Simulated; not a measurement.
# Sb2Be2Na2, PBE with spin-orbit coupling: a self-consistent calculation at fixed positions

Program: an electronic-structure code (development build), plane waves with its own PAW datasets. The cell is strained, with displaced atoms. It was generated, and needn't be a real material.

## Input

Lengths are in Å, energies in eV and positions fractional. Keys for the starting density, mixing and convergence are left out.

```yaml
crystal:
  lattice:
    - [4.173354, -0.000429, 0.000303]
    - [-2.087048, 3.610272, 0.000617]
    - [0.000682, 0.001997, 9.376314]
  atoms:
    - { symbol: Sb, position: [0.333355, 0.665776, 0.245984] }
    - { symbol: Sb, position: [0.624311, 0.293923, 0.757304] }
    - { symbol: Be, position: [0.300353, 0.654194, 0.739585] }
    - { symbol: Be, position: [0.664095, 0.319368, 0.25169] }
    - { symbol: Na, position: [0.008684, 0.02112, 0.016271] }
    - { symbol: Na, position: [0.004789, 0.047119, 0.512099] }
kpoints:
  mp_grid: { grid: [5, 5, 2], shift: [0.0, 0.5, 0.0] }
magnetization:
  noncollinear: true
  spin_orbit: true
scf:
  occupations: { method: fermi_dirac }
hamiltonian:
  pseudopotentials: { kind: paw_fr }
  xc: pbe
basis:
  ecutwfc: 420
```

## Result

- Free energy: -16133.1626 eV per cell, -2688.8604 eV per atom (its zero depends on the PAW datasets)
- Energy extrapolated to zero smearing: -16133.1617 eV per cell
- Valence electrons: 52
- k-points at the start of the run: 26
- Spin: spinor wavefunctions, with every site's spin moment under 0.01 μB

Electrons near each atom are the smooth valence density's integral over a sphere (radii in Å: Sb 1.40, Be 1.31, Na 1.40). The spheres may overlap, only waves up to 11 Å⁻¹ are summed, and the values aren't ionic charges.

| Atom | Electrons |
|---|---|
| Sb 1 | 13.31 |
| Sb 2 | 13.30 |
| Be 3 | 1.82 |
| Be 4 | 1.82 |
| Na 5 | 8.23 |
| Na 6 | 8.22 |

Long-wave Fourier components of the smooth valence density, as the integral over the cell of the density times exp(-iG·r), in electrons:

| h k l | d, Å | Re | Im |
|---|---|---|---|
| 0 0 1 | 9.376 | 0.85 | -0.23 |
| 0 0 2 | 4.688 | -11.0 | -2.38 |
| 1 -1 0 | 3.614 | 2.92 | 2.34 |
| 1 0 0 | 3.613 | 1.07 | -2.35 |
| 0 1 0 | 3.610 | 5.05 | -4.11 |
| 1 -1 -1 | 3.372 | -15.9 | -1.37 |
| 1 -1 1 | 3.372 | 15.7 | -1.61 |
| 1 0 1 | 3.372 | -14.5 | -2.12 |
| 1 0 -1 | 3.371 | 13.6 | 2.05 |
| 0 1 1 | 3.369 | 16.7 | 2.84 |
| 0 1 -1 | 3.369 | -16.7 | -1.12 |
| 0 0 3 | 3.125 | -1.95 | -0.44 |
| 1 0 2 | 2.862 | 22.4 | -1.74 |
| 1 -1 -2 | 2.862 | 20.0 | 4.65 |

This state isn't known to be the ground state.
